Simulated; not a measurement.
# Ta8Al2C6, a composed functional: a self-consistent calculation at fixed positions

Program: an electronic-structure code (development build), plane waves with its own PAW datasets. The cell is strained, with displaced atoms. It was generated, and needn't be a real material.

## Input

Lengths are in Å, energies in eV and positions fractional. Keys for the starting density, mixing and convergence are left out.

```yaml
crystal:
  lattice:
    - [1.546222, 2.671121, -0.069762]
    - [-1.503564, 2.646493, -0.026657]
    - [-0.333931, -0.431255, 23.27809]
  atoms:
    - { symbol: Ta, position: [0.342161, 0.310252, 0.051554] }
    - { symbol: Ta, position: [0.651875, 0.674029, 0.551094] }
    - { symbol: Ta, position: [0.278049, 0.363803, 0.448023] }
    - { symbol: Ta, position: [0.709133, 0.702414, 0.94719] }
    - { symbol: Ta, position: [0.961475, 0.027745, 0.154395] }
    - { symbol: Ta, position: [0.972578, 0.002295, 0.654239] }
    - { symbol: Ta, position: [0.976436, 0.020028, 0.343796] }
    - { symbol: Ta, position: [0.983987, 0.968742, 0.841222] }
    - { symbol: Al, position: [0.315283, 0.409564, 0.254151] }
    - { symbol: Al, position: [0.689151, 0.703922, 0.747746] }
    - { symbol: C, position: [0.674071, 0.690804, 0.113275] }
    - { symbol: C, position: [0.271154, 0.338544, 0.607623] }
    - { symbol: C, position: [0.629119, 0.681758, 0.387092] }
    - { symbol: C, position: [0.352524, 0.32885, 0.890811] }
    - { symbol: C, position: [0.001397, 0.987988, 0.999448] }
    - { symbol: C, position: [0.95668, 0.030346, 0.499476] }
kpoints:
  mp_grid: { grid: [7, 7, 1], shift: [0.0, 0.5, 0.0] }
magnetization:
  spin_polarized: false
scf:
  occupations: { method: gaussian, width: 0.2754 }
  lower_state_search: "off"
hamiltonian:
  pseudopotentials: { kind: paw }
  xc: { exchange: r2scan, correlation: pbesol }
basis:
  ecutwfc: 500
```

## Result

- Free energy: -82259.5193 eV per cell, -5141.2200 eV per atom (its zero depends on the PAW datasets)
- Energy extrapolated to zero smearing: -82259.4223 eV per cell
- Valence electrons: 134
- k-points at the start of the run: 25
- Spin: not polarised

Electrons near each atom are the smooth valence density's integral over a sphere (radii in Å: Ta 1.40, Al 1.40, C 1.06). The spheres may overlap, only waves up to 11 Å⁻¹ are summed, and the values aren't ionic charges.

| Atom | Electrons |
|---|---|
| Ta 1 | 11.89 |
| Ta 2 | 12.00 |
| Ta 3 | 11.89 |
| Ta 4 | 12.02 |
| Ta 5 | 12.00 |
| Ta 6 | 11.81 |
| Ta 7 | 11.97 |
| Ta 8 | 11.73 |
| Al 9 | 2.31 |
| Al 10 | 2.34 |
| C 11 | 4.49 |
| C 12 | 4.41 |
| C 13 | 4.41 |
| C 14 | 4.35 |
| C 15 | 4.45 |
| C 16 | 4.42 |

Long-wave Fourier components of the smooth valence density, as the integral over the cell of the density times exp(-iG·r), in electrons:

| h k l | d, Å | Re | Im |
|---|---|---|---|
| 0 0 1 | 23.260 | -0.37 | -0.04 |
| 0 0 2 | 11.630 | 25.6 | 0.02 |
| 0 0 3 | 7.753 | -0.16 | -0.17 |
| 0 0 4 | 5.815 | -21.2 | -1.17 |
| 0 0 5 | 4.652 | 0.14 | 1.07 |
| 0 0 6 | 3.877 | 16.1 | 1.76 |
| 0 0 7 | 3.323 | -0.38 | 0.34 |
| 0 0 8 | 2.907 | -8.71 | -0.44 |
| 1 0 0 | 2.662 | 13.6 | 3.77 |
| 1 0 -1 | 2.658 | 1.21 | 1.12 |
| 1 1 0 | 2.657 | 7.30 | 4.30 |
| 1 1 -1 | 2.651 | -1.63 | 4.29 |
| 1 0 1 | 2.632 | -2.52 | 2.18 |
| 1 1 1 | 2.629 | -2.12 | 2.63 |

This state isn't known to be the ground state.
